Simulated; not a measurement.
# Tl2Ti2P2S10, r2SCAN: a self-consistent calculation at fixed positions

Program: an electronic-structure code (development build), plane waves with its own PAW datasets. The cell is strained, with displaced atoms. It was generated, and needn't be a real material.

## Input

Lengths are in Å, energies in eV and positions fractional. Keys for the starting density, mixing and convergence are left out.

```yaml
crystal:
  lattice:
    - [6.29923, -0.013599, 0.042534]
    - [-0.254679, 7.049254, 0.008135]
    - [-1.146223, -2.552279, 8.548177]
  atoms:
    - { symbol: Tl, position: [0.299589, 0.336724, 0.573124] }
    - { symbol: Tl, position: [0.745824, 0.697341, 0.441631] }
    - { symbol: Ti, position: [0.490949, 0.285939, 0.988167] }
    - { symbol: Ti, position: [0.528521, 0.732707, 0.98186] }
    - { symbol: P, position: [0.711594, 0.096596, 0.252131] }
    - { symbol: P, position: [0.264266, 0.877156, 0.736107] }
    - { symbol: S, position: [0.380005, 0.051162, 0.179279] }
    - { symbol: S, position: [0.579969, 0.94298, 0.818896] }
    - { symbol: S, position: [0.316402, 0.527635, 0.120136] }
    - { symbol: S, position: [0.675941, 0.463582, 0.872699] }
    - { symbol: S, position: [0.86891, 0.311152, 0.179685] }
    - { symbol: S, position: [0.166579, 0.663482, 0.810531] }
    - { symbol: S, position: [0.203575, 0.212244, 0.84133] }
    - { symbol: S, position: [0.854881, 0.841775, 0.175425] }
    - { symbol: S, position: [0.799347, 0.199576, 0.510259] }
    - { symbol: S, position: [0.223449, 0.854083, 0.4977] }
kpoints:
  mp_grid: { grid: [3, 3, 2], shift: [0.0, 0.0, 0.5] }
magnetization:
  spin_polarized: false
scf:
  occupations: { method: fermi_dirac }
  lower_state_search: "off"
hamiltonian:
  pseudopotentials: { kind: paw }
  xc: r2scan
basis:
  ecutwfc: 500
```

## Result

- Free energy: -38512.8247 eV per cell, -2407.0515 eV per atom (its zero depends on the PAW datasets)
- Energy extrapolated to zero smearing: -38512.8168 eV per cell
- Valence electrons: 120
- k-points at the start of the run: 9
- Spin: not polarised

Electrons near each atom are the smooth valence density's integral over a sphere (radii in Å: Tl 1.40, Ti 1.40, P 1.39, S 1.32). The spheres may overlap, only waves up to 11 Å⁻¹ are summed, and the values aren't ionic charges.

| Atom | Electrons |
|---|---|
| Tl 1 | 11.17 |
| Tl 2 | 11.14 |
| Ti 3 | 11.49 |
| Ti 4 | 11.03 |
| P 5 | 5.34 |
| P 6 | 5.51 |
| S 7 | 5.37 |
| S 8 | 5.59 |
| S 9 | 5.33 |
| S 10 | 5.50 |
| S 11 | 5.38 |
| S 12 | 5.59 |
| S 13 | 5.52 |
| S 14 | 5.48 |
| S 15 | 5.23 |
| S 16 | 5.32 |

Long-wave Fourier components of the smooth valence density, as its integral over the cell times exp(-iG·r), in electrons:

| h k l | d, Å | Re | Im |
|---|---|---|---|
| 0 0 1 | 8.559 | 11.0 | 3.29 |
| 0 1 0 | 6.757 | -3.17 | -0.39 |
| 0 1 -1 | 6.237 | -3.89 | 2.33 |
| 1 0 0 | 6.236 | -24.9 | -1.02 |
| 1 0 -1 | 5.403 | -37.8 | 4.86 |
| 1 -1 0 | 4.765 | 10.5 | -0.29 |
| 1 0 1 | 4.742 | -3.24 | -5.89 |
| 0 1 1 | 4.693 | -1.13 | -5.12 |
| 1 1 -1 | 4.478 | 3.79 | -1.11 |
| 1 1 0 | 4.420 | -7.19 | 2.97 |
| 1 -1 1 | 4.345 | -2.81 | 1.77 |
| 0 0 2 | 4.280 | 18.5 | 1.36 |
| 0 1 -2 | 4.196 | -0.38 | 0.53 |
| 1 -1 -1 | 4.002 | -5.75 | 1.68 |

This state isn't known to be the ground state.
